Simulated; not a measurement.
# O8Pr2P2, PBE: a self-consistent calculation at fixed positions

Program: an electronic-structure code (development build), plane waves with its own PAW datasets. The cell is a known structure type with other elements put in, at an estimated volume. It was generated, and needn't be a real material.

## Input

Lengths are in Å, energies in eV and positions fractional. Keys for the starting density, mixing and convergence are left out.

```yaml
crystal:
  lattice:
    - [-3.537443, 3.537443, 3.10261]
    - [3.537443, -3.537443, 3.10261]
    - [3.537443, 3.537443, -3.10261]
  atoms:
    - { symbol: O, position: [0.7228, 0.7836, 0.9392] }
    - { symbol: O, position: [0.7836, 0.3444, 0.0608] }
    - { symbol: O, position: [0.3444, 0.7836, 0.5608] }
    - { symbol: O, position: [0.7836, 0.7228, 0.4392] }
    - { symbol: O, position: [0.2772, 0.2164, 0.0608] }
    - { symbol: O, position: [0.2164, 0.2772, 0.5608] }
    - { symbol: O, position: [0.6556, 0.2164, 0.4392] }
    - { symbol: O, position: [0.2164, 0.6556, 0.9392] }
    - { symbol: Pr, position: [0.875, 0.125, 0.75] }
    - { symbol: Pr, position: [0.125, 0.875, 0.25] }
    - { symbol: P, position: [0.625, 0.375, 0.25] }
    - { symbol: P, position: [0.375, 0.625, 0.75] }
kpoints:
  mp_grid: { grid: [4, 4, 4], shift: [0.5, 0.5, 0.5] }
magnetization:
  spin_polarized: false
scf:
  occupations: { method: fermi_dirac }
  lower_state_search: "off"
hamiltonian:
  pseudopotentials: { kind: paw }
  xc: pbe
basis:
  ecutwfc: 420
```

## Result

- Free energy: -19931.6006 eV per cell, -1660.9667 eV per atom (its zero depends on the PAW datasets)
- Energy extrapolated to zero smearing: -19931.1140 eV per cell
- Valence electrons: 84
- k-points at the start of the run: 11
- Spin: not polarised

Electrons near each atom are the smooth valence density's integral over a sphere (radii in Å: O 0.95, Pr 1.40, P 1.39). The spheres may overlap, only waves up to 11 Å⁻¹ are summed, and the values aren't ionic charges.

| Atom | Electrons |
|---|---|
| O 1 | 5.79 |
| O 2 | 5.79 |
| O 3 | 5.79 |
| O 4 | 5.79 |
| O 5 | 5.79 |
| O 6 | 5.79 |
| O 7 | 5.79 |
| O 8 | 5.79 |
| Pr 9 | 10.56 |
| Pr 10 | 10.56 |
| P 11 | 7.51 |
| P 12 | 7.51 |

Long-wave Fourier components of the smooth valence density, as its integral over the cell times exp(-iG·r), in electrons:

| h k l | d, Å | Re | Im |
|---|---|---|---|
| 0 1 0 | 4.665 | 4.89 | 0.00 |
| 0 1 -1 | 4.665 | -4.89 | 0.00 |
| 1 0 0 | 4.665 | 4.89 | 0.00 |
| 1 0 -1 | 4.665 | 4.89 | 0.00 |
| 1 -1 1 | 3.537 | -23.2 | 0.00 |
| 1 -1 -1 | 3.537 | 23.2 | 0.00 |
| 0 1 1 | 2.819 | -3.35 | 0.00 |
| 0 1 -2 | 2.819 | 3.35 | 0.00 |
| 1 0 1 | 2.819 | 3.35 | 0.00 |
| 1 0 -2 | 2.819 | 3.35 | 0.00 |
| 1 -2 0 | 2.819 | 3.35 | 0.00 |
| 1 -2 1 | 2.819 | 3.35 | 0.00 |
| 2 -1 0 | 2.819 | 3.35 | 0.00 |
| 2 -1 -1 | 2.819 | -3.35 | 0.00 |

This state isn't known to be the ground state.
